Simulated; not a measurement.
# Cu2Ti4S7, PBE: a self-consistent calculation at fixed positions

Program: an electronic-structure code (development build), plane waves with its own PAW datasets. The cell is a crystal's, with a point defect. It was generated, and needn't be a real material.

## Input

Lengths are in Å, energies in eV and positions fractional. Keys for the starting density, mixing and convergence are left out.

```yaml
crystal:
  lattice:
    - [0.033348, 4.970989, 4.888375]
    - [4.986183, -0.035418, 4.957142]
    - [4.910622, 4.964194, 0.040144]
  atoms:
    - { symbol: Cu, position: [0.122752, 0.128734, 0.12388] }
    - { symbol: Cu, position: [0.874408, 0.872047, 0.877234] }
    - { symbol: Ti, position: [0.505134, 0.501408, 0.495787] }
    - { symbol: Ti, position: [0.003226, 0.502939, 0.50428] }
    - { symbol: Ti, position: [0.496894, 0.500414, 0.003298] }
    - { symbol: Ti, position: [0.504343, 0.003294, 0.499954] }
    - { symbol: S, position: [0.253108, 0.25209, 0.256572] }
    - { symbol: S, position: [0.251145, 0.258455, 0.732394] }
    - { symbol: S, position: [0.74632, 0.264409, 0.740683] }
    - { symbol: S, position: [0.729109, 0.259233, 0.257345] }
    - { symbol: S, position: [0.748072, 0.74897, 0.742123] }
    - { symbol: S, position: [0.259689, 0.73842, 0.248783] }
    - { symbol: S, position: [0.742176, 0.741867, 0.25924] }
kpoints:
  mp_grid: { grid: [3, 3, 3], shift: [0.5, 0.0, 0.5] }
magnetization:
  spin_polarized: false
scf:
  occupations: { method: fermi_dirac }
  lower_state_search: "off"
hamiltonian:
  pseudopotentials: { kind: paw }
  xc: pbe
basis:
  ecutwfc: 420
```

## Result

- Free energy: -29576.3154 eV per cell, -2275.1012 eV per atom (its zero depends on the PAW datasets)
- Energy extrapolated to zero smearing: -29576.1570 eV per cell
- Valence electrons: 128
- k-points at the start of the run: 14
- Spin: not polarised

Electrons near each atom are the smooth valence density's integral over a sphere (radii in Å: Cu 1.40, Ti 1.40, S 1.32). The spheres may overlap, only waves up to 11 Å⁻¹ are summed, and the values aren't ionic charges.

| Atom | Electrons |
|---|---|
| Cu 1 | 18.96 |
| Cu 2 | 18.75 |
| Ti 3 | 11.05 |
| Ti 4 | 11.11 |
| Ti 5 | 10.99 |
| Ti 6 | 10.98 |
| S 7 | 5.53 |
| S 8 | 5.57 |
| S 9 | 5.50 |
| S 10 | 5.56 |
| S 11 | 5.55 |
| S 12 | 5.54 |
| S 13 | 5.55 |

Long-wave Fourier components of the smooth valence density, as its integral over the cell times exp(-iG·r), in electrons:

| h k l | d, Å | Re | Im |
|---|---|---|---|
| 0 1 0 | 5.773 | 2.18 | -4.81 |
| 1 1 1 | 5.719 | -3.58 | -5.93 |
| 1 0 0 | 5.666 | 3.10 | 5.25 |
| 0 0 1 | 5.656 | 3.00 | -5.14 |
| 1 0 1 | 4.985 | -4.01 | 0.82 |
| 0 1 1 | 4.931 | 4.15 | 1.05 |
| 1 1 0 | 4.902 | -4.99 | 0.56 |
| 1 -1 0 | 3.521 | 34.4 | -0.04 |
| 1 2 1 | 3.515 | -27.6 | -0.30 |
| 0 1 -1 | 3.505 | 27.7 | 0.22 |
| 1 1 2 | 3.491 | -27.6 | 1.36 |
| 2 1 1 | 3.485 | -34.2 | -0.83 |
| 1 0 -1 | 3.438 | 34.0 | -1.67 |
| 1 -1 1 | 3.016 | 35.4 | 2.51 |

This state isn't known to be the ground state.
